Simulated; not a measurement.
# Al2F2O8, a composed functional: a self-consistent calculation at fixed positions

Program: an electronic-structure code (development build), plane waves with its own PAW datasets. The cell is a known structure type with other elements put in, at an estimated volume, with no exact symmetry. It was generated, and needn't be a real material.

## Input

Lengths are in Å, energies in eV and positions fractional. Keys for the starting density, mixing and convergence are left out.

```yaml
crystal:
  lattice:
    - [4.77709814, -0.01234043, 0.03551664]
    - [-2.36973779, 4.32600948, 0.05091994]
    - [0.05803499, 0.12881867, 8.19242075]
  atoms:
    - { symbol: Al, position: [0.353395, 0.633276, 0.062705] }
    - { symbol: Al, position: [0.630595, 0.353371, 0.566256] }
    - { symbol: F, position: [0.322316, 0.704686, 0.439449] }
    - { symbol: F, position: [0.679004, 0.286104, 0.934823] }
    - { symbol: O, position: [0.339658, 0.670576, 0.259927] }
    - { symbol: O, position: [0.668625, 0.328632, 0.764046] }
    - { symbol: O, position: [0.53401, 0.970264, 0.974712] }
    - { symbol: O, position: [0.455012, 0.016734, 0.477413] }
    - { symbol: O, position: [0.999048, 0.448476, 0.988946] }
    - { symbol: O, position: [0.986171, 0.549536, 0.484636] }
    - { symbol: O, position: [0.532577, 0.435376, 0.027391] }
    - { symbol: O, position: [0.465961, 0.553816, 0.525462] }
kpoints:
  mp_grid: { grid: [4, 4, 3], shift: [0.5, 0.0, 0.0] }
magnetization:
  spin_polarized: false
scf:
  occupations: { method: cold, width: 0.0356 }
  lower_state_search: "off"
hamiltonian:
  pseudopotentials: { kind: paw }
  xc: { exchange: r2scan, correlation: pbe }
basis:
  ecutwfc: 500
```

## Result

- Free energy: -7200.7260 eV per cell, -600.0605 eV per atom (its zero depends on the PAW datasets)
- Energy extrapolated to zero smearing: -7200.7260 eV per cell
- Valence electrons: 68
- k-points at the start of the run: 24
- Spin: not polarised

Electrons near each atom are the smooth valence density's integral over a sphere (radii in Å: Al 1.40, F 0.96, O 0.95). The spheres may overlap, only waves up to 11 Å⁻¹ are summed, and the values aren't ionic charges.

| Atom | Electrons |
|---|---|
| Al 1 | 6.16 |
| Al 2 | 6.13 |
| F 3 | 7.09 |
| F 4 | 7.16 |
| O 5 | 5.79 |
| O 6 | 5.87 |
| O 7 | 5.91 |
| O 8 | 5.88 |
| O 9 | 5.87 |
| O 10 | 5.83 |
| O 11 | 5.84 |
| O 12 | 5.90 |

Long-wave Fourier components of the smooth valence density, as its integral over the cell times exp(-iG·r), in electrons:

| h k l | d, Å | Re | Im |
|---|---|---|---|
| 0 0 1 | 8.189 | 0.12 | 0.02 |
| 0 1 0 | 4.318 | -18.7 | -0.08 |
| 1 0 0 | 4.183 | -21.3 | 0.18 |
| 1 -1 0 | 4.178 | -24.7 | -0.15 |
| 0 0 2 | 4.094 | 28.6 | 9.24 |
| 0 1 1 | 3.870 | 13.1 | -13.9 |
| 0 1 -1 | 3.771 | -12.4 | -14.5 |
| 1 0 1 | 3.768 | -12.7 | 12.3 |
| 1 -1 -1 | 3.725 | -10.6 | -3.16 |
| 1 -1 1 | 3.717 | 9.47 | -3.98 |
| 1 0 -1 | 3.683 | 12.6 | 12.2 |
| 0 1 2 | 3.019 | -5.55 | 2.16 |
| 1 0 2 | 2.968 | -6.70 | -1.64 |
| 1 -1 -2 | 2.928 | -9.43 | 11.4 |

This state isn't known to be the ground state.
